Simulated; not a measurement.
# ITmO4Bi2, PBE: a self-consistent calculation at fixed positions

Program: an electronic-structure code (development build), plane waves with its own PAW datasets. The cell is a slab in vacuum. It was generated, and needn't be a real material.

## Input

Lengths are in Å, energies in eV and positions fractional. Keys for the starting density, mixing and convergence are left out.

```yaml
crystal:
  lattice:
    - [3.824176, 0.0, 0.0]
    - [-0.053761, -3.88801, 0.0]
    - [0.0, 0.0, 20.521755]
  atoms:
    - { symbol: I, position: [0.00119, 0.981063, 0.056998] }
    - { symbol: Tm, position: [0.004411, 0.991757, 0.289308] }
    - { symbol: O, position: [0.993369, 0.493067, 0.226433] }
    - { symbol: O, position: [0.486638, 0.985629, 0.221428] }
    - { symbol: O, position: [0.997161, 0.498976, 0.351881] }
    - { symbol: O, position: [0.488631, 0.994735, 0.354194] }
    - { symbol: Bi, position: [0.488016, 0.486272, 0.167235] }
    - { symbol: Bi, position: [0.476138, 0.486149, 0.410181] }
kpoints:
  mp_grid: { grid: [5, 5, 1], shift: [0.5, 0.5, 0.0] }
magnetization:
  spin_polarized: false
scf:
  occupations: { method: fermi_dirac }
  lower_state_search: "off"
hamiltonian:
  pseudopotentials: { kind: paw }
  xc: pbe
basis:
  ecutwfc: 420
```

## Result

- Free energy: -47489.7314 eV per cell, -5936.2164 eV per atom (its zero depends on the PAW datasets)
- Energy extrapolated to zero smearing: -47489.4756 eV per cell
- Valence electrons: 94
- k-points at the start of the run: 13
- Spin: not polarised

Electrons near each atom are the smooth valence density's integral over a sphere (radii in Å: I 1.40, Tm 1.40, O 0.95, Bi 1.40). The spheres may overlap, only waves up to 11 Å⁻¹ are summed, and the values aren't ionic charges.

| Atom | Electrons |
|---|---|
| I 1 | 15.03 |
| Tm 2 | 20.97 |
| O 3 | 5.67 |
| O 4 | 5.68 |
| O 5 | 5.66 |
| O 6 | 5.66 |
| Bi 7 | 12.73 |
| Bi 8 | 12.78 |

Long-wave Fourier components of the smooth valence density, as its integral over the cell times exp(-iG·r), in electrons:

| h k l | d, Å | Re | Im |
|---|---|---|---|
| 0 0 1 | 20.522 | -0.12 | -69.9 |
| 0 0 2 | 10.261 | -22.7 | 7.96 |
| 0 0 3 | 6.841 | 15.4 | -4.54 |
| 0 0 4 | 5.130 | -0.90 | -10.2 |
| 0 0 5 | 4.104 | 3.56 | -9.52 |
| 0 1 0 | 3.888 | 10.4 | 1.06 |
| 1 0 0 | 3.824 | 10.6 | -3.23 |
| 0 1 1 | 3.820 | 10.9 | -6.47 |
| 0 1 -1 | 3.820 | 9.82 | 9.23 |
| 1 0 1 | 3.759 | 7.78 | -7.10 |
| 1 0 -1 | 3.759 | 12.4 | 9.11 |
| 0 1 2 | 3.636 | -5.18 | 0.03 |
| 0 1 -2 | 3.636 | -6.16 | 0.09 |
| 1 0 2 | 3.583 | -5.10 | 0.89 |

This state isn't known to be the ground state.
